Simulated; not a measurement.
# F6PtMn, r2SCAN: a self-consistent calculation at fixed positions

Program: an electronic-structure code (development build), plane waves with its own PAW datasets. The cell is strained, with displaced atoms. It was generated, and needn't be a real material.

## Input

Lengths are in Å, energies in eV and positions fractional. Keys for the starting density, mixing and convergence are left out.

```yaml
crystal:
  lattice:
    - [5.068578, -0.002499, 0.010828]
    - [-2.536453, 4.393332, -0.00641]
    - [0.011534, -2.929124, 4.707785]
  atoms:
    - { symbol: F, position: [0.225588, 0.866755, 0.751434] }
    - { symbol: F, position: [0.88341, 0.105993, 0.755162] }
    - { symbol: F, position: [0.650484, 0.536139, 0.762808] }
    - { symbol: F, position: [0.762215, 0.118802, 0.235578] }
    - { symbol: F, position: [0.126947, 0.895495, 0.255744] }
    - { symbol: F, position: [0.35729, 0.487054, 0.239865] }
    - { symbol: Pt, position: [0.002173, 0.986412, 0.987919] }
    - { symbol: Mn, position: [0.486577, 0.986405, 0.498643] }
kpoints:
  mp_grid: { grid: [4, 5, 4], shift: [0.0, 0.0, 0.0] }
magnetization:
  spin_polarized: false
scf:
  occupations: { method: tetrahedron }
  lower_state_search: "off"
hamiltonian:
  pseudopotentials: { kind: paw }
  xc: r2scan
basis:
  ecutwfc: 500
```

## Result

- Free energy: -21294.0442 eV per cell, -2661.7555 eV per atom (its zero depends on the PAW datasets)
- Valence electrons: 75
- k-points at the start of the run: 42
- Spin: not polarised

Electrons near each atom are the smooth valence density's integral over a sphere (radii in Å: F 0.96, Pt 1.40, Mn 1.40). The spheres may overlap, only waves up to 11 Å⁻¹ are summed, and the values aren't ionic charges.

| Atom | Electrons |
|---|---|
| F 1 | 6.84 |
| F 2 | 6.79 |
| F 3 | 6.83 |
| F 4 | 6.75 |
| F 5 | 6.77 |
| F 6 | 6.77 |
| Pt 7 | 18.11 |
| Mn 8 | 14.38 |

Long-wave Fourier components of the smooth valence density, as its integral over the cell times exp(-iG·r), in electrons:

| h k l | d, Å | Re | Im |
|---|---|---|---|
| 0 0 1 | 4.707 | 3.07 | 0.90 |
| 1 0 0 | 4.195 | 4.22 | -1.24 |
| 0 1 -1 | 4.194 | 3.98 | -1.04 |
| 1 -1 0 | 4.189 | 4.18 | -0.82 |
| 1 -1 1 | 3.736 | 29.8 | 1.20 |
| 0 1 0 | 3.729 | 29.7 | 3.23 |
| 1 0 -1 | 3.721 | 29.1 | -0.34 |
| 1 0 1 | 2.755 | 13.9 | 3.12 |
| 0 1 -2 | 2.752 | 15.2 | -0.85 |
| 1 -1 -1 | 2.746 | 14.6 | -1.70 |
| 1 -2 1 | 2.537 | 3.93 | -1.91 |
| 1 1 -1 | 2.534 | 5.15 | 1.95 |
| 2 -1 0 | 2.534 | 5.22 | -0.12 |
| 1 -1 2 | 2.380 | -1.03 | 0.75 |

This state isn't known to be the ground state.
